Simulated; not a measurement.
# HoRh3, PBE: a self-consistent calculation at fixed positions

Program: an electronic-structure code (development build), plane waves with its own PAW datasets. The cell is a known structure type with other elements put in, then strained and with its atoms displaced. It was generated, and needn't be a real material.

## Input

Lengths are in Å, energies in eV and positions fractional. Keys for the starting density, mixing and convergence are left out.

```yaml
crystal:
  lattice:
    - [3.924103, 0.103583, -0.001812]
    - [0.103583, 3.992627, -0.027119]
    - [-0.001812, -0.027119, 4.062888]
  atoms:
    - { symbol: Ho, position: [0.028473, 0.999623, 0.007012] }
    - { symbol: Rh, position: [0.012625, 0.512068, 0.475352] }
    - { symbol: Rh, position: [0.511549, 0.984767, 0.510144] }
    - { symbol: Rh, position: [0.486208, 0.490224, 0.985921] }
kpoints:
  mp_grid: { grid: [5, 5, 5], shift: [0.0, 0.0, 0.5] }
magnetization:
  spin_polarized: false
scf:
  occupations: { method: fermi_dirac }
  lower_state_search: "off"
hamiltonian:
  pseudopotentials: { kind: paw }
  xc: pbe
basis:
  ecutwfc: 420
```

## Result

- Free energy: -30526.8170 eV per cell, -7631.7043 eV per atom (its zero depends on the PAW datasets)
- Energy extrapolated to zero smearing: -30526.4660 eV per cell
- Valence electrons: 72
- k-points at the start of the run: 63
- Spin: not polarised

Electrons near each atom are the smooth valence density's integral over a sphere (radii in Å: Ho 1.40, Rh 1.40). The spheres may overlap, only waves up to 11 Å⁻¹ are summed, and the values aren't ionic charges.

| Atom | Electrons |
|---|---|
| Ho 1 | 19.35 |
| Rh 2 | 16.31 |
| Rh 3 | 16.31 |
| Rh 4 | 16.33 |

Long-wave Fourier components of the smooth valence density, as its integral over the cell times exp(-iG·r), in electrons:

| h k l | d, Å | Re | Im |
|---|---|---|---|
| 0 0 1 | 4.063 | 3.21 | -0.75 |
| 0 1 0 | 3.988 | 3.07 | 1.46 |
| 1 0 0 | 3.920 | 2.84 | -4.04 |
| 1 1 0 | 2.872 | 2.66 | 0.57 |
| 0 1 -1 | 2.865 | 2.69 | -3.11 |
| 0 1 1 | 2.827 | 2.90 | -1.58 |
| 1 0 -1 | 2.821 | 2.99 | 0.54 |
| 1 0 1 | 2.820 | 2.60 | -6.80 |
| 1 -1 0 | 2.725 | 2.74 | -0.35 |
| 1 1 -1 | 2.356 | 35.6 | -2.79 |
| 1 1 1 | 2.334 | 35.2 | -0.81 |
| 1 -1 1 | 2.273 | 34.0 | -2.11 |
| 1 -1 -1 | 2.254 | 34.0 | -4.01 |
| 0 0 2 | 2.031 | 29.4 | 1.59 |

This state isn't known to be the ground state.
